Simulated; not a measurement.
# Mg4Bi4Ca2, a composed functional: a self-consistent calculation at fixed positions

Program: an electronic-structure code (development build), plane waves with its own PAW datasets. The cell is strained, with displaced atoms. It was generated, and needn't be a real material.

## Input

Lengths are in Å, energies in eV and positions fractional. Keys for the starting density, mixing and convergence are left out.

```yaml
crystal:
  lattice:
    - [6.971801, 4.025459, -0.054458]
    - [-2.279493, 3.948485, 0.119267]
    - [-0.141037, 0.142182, 7.200902]
  atoms:
    - { symbol: Mg, position: [0.155468, 0.432939, 0.605177] }
    - { symbol: Mg, position: [0.708188, 0.967776, 0.630295] }
    - { symbol: Mg, position: [0.350651, 0.949851, 0.385657] }
    - { symbol: Mg, position: [0.821944, 0.47171, 0.38036] }
    - { symbol: Bi, position: [0.165991, 0.469887, 0.225351] }
    - { symbol: Bi, position: [0.657381, 0.065045, 0.243255] }
    - { symbol: Bi, position: [0.32232, 0.008602, 0.704775] }
    - { symbol: Bi, position: [0.833513, 0.549797, 0.761527] }
    - { symbol: Ca, position: [0.009949, 0.027435, 0.018239] }
    - { symbol: Ca, position: [0.470145, 0.438507, 0.013942] }
kpoints:
  mp_grid: { grid: [3, 4, 3], shift: [0.5, 0.5, 0.5] }
magnetization:
  spin_polarized: false
scf:
  occupations: { method: fermi_dirac }
  lower_state_search: "off"
hamiltonian:
  pseudopotentials: { kind: paw }
  xc: { exchange: { pbe: 0.75, rpbe: 0.25 }, correlation: pbe }
basis:
  ecutwfc: 420
```

## Result

- Free energy: -60936.3790 eV per cell, -6093.6379 eV per atom (its zero depends on the PAW datasets)
- Energy extrapolated to zero smearing: -60936.3780 eV per cell
- Valence electrons: 120
- k-points at the start of the run: 18
- Spin: not polarised

Electrons near each atom are the smooth valence density's integral over a sphere (radii in Å: Mg 1.40, Bi 1.40, Ca 1.40). The spheres may overlap, only waves up to 11 Å⁻¹ are summed, and the values aren't ionic charges.

| Atom | Electrons |
|---|---|
| Mg 1 | 9.18 |
| Mg 2 | 9.24 |
| Mg 3 | 9.27 |
| Mg 4 | 9.09 |
| Bi 5 | 13.19 |
| Bi 6 | 13.22 |
| Bi 7 | 13.25 |
| Bi 8 | 13.21 |
| Ca 9 | 8.49 |
| Ca 10 | 8.52 |

Long-wave Fourier components of the smooth valence density, as its integral over the cell times exp(-iG·r), in electrons:

| h k l | d, Å | Re | Im |
|---|---|---|---|
| 1 0 0 | 8.050 | 1.71 | -0.96 |
| 0 0 1 | 7.193 | -9.93 | -2.09 |
| 1 0 -1 | 5.401 | 2.91 | -3.29 |
| 1 0 1 | 5.327 | 0.15 | 3.62 |
| 0 1 0 | 4.554 | 0.53 | -8.42 |
| 2 0 0 | 4.025 | -24.7 | 2.75 |
| 1 1 0 | 3.965 | -23.6 | 0.28 |
| 1 -1 0 | 3.963 | -17.6 | -0.18 |
| 0 1 1 | 3.944 | -11.4 | -1.15 |
| 0 1 -1 | 3.759 | 3.46 | -5.04 |
| 0 0 2 | 3.596 | -20.4 | -9.89 |
| 1 -1 -1 | 3.551 | 7.60 | -10.6 |
| 2 0 -1 | 3.533 | 40.2 | 1.74 |
| 1 1 1 | 3.532 | 35.2 | -0.03 |

This state isn't known to be the ground state.
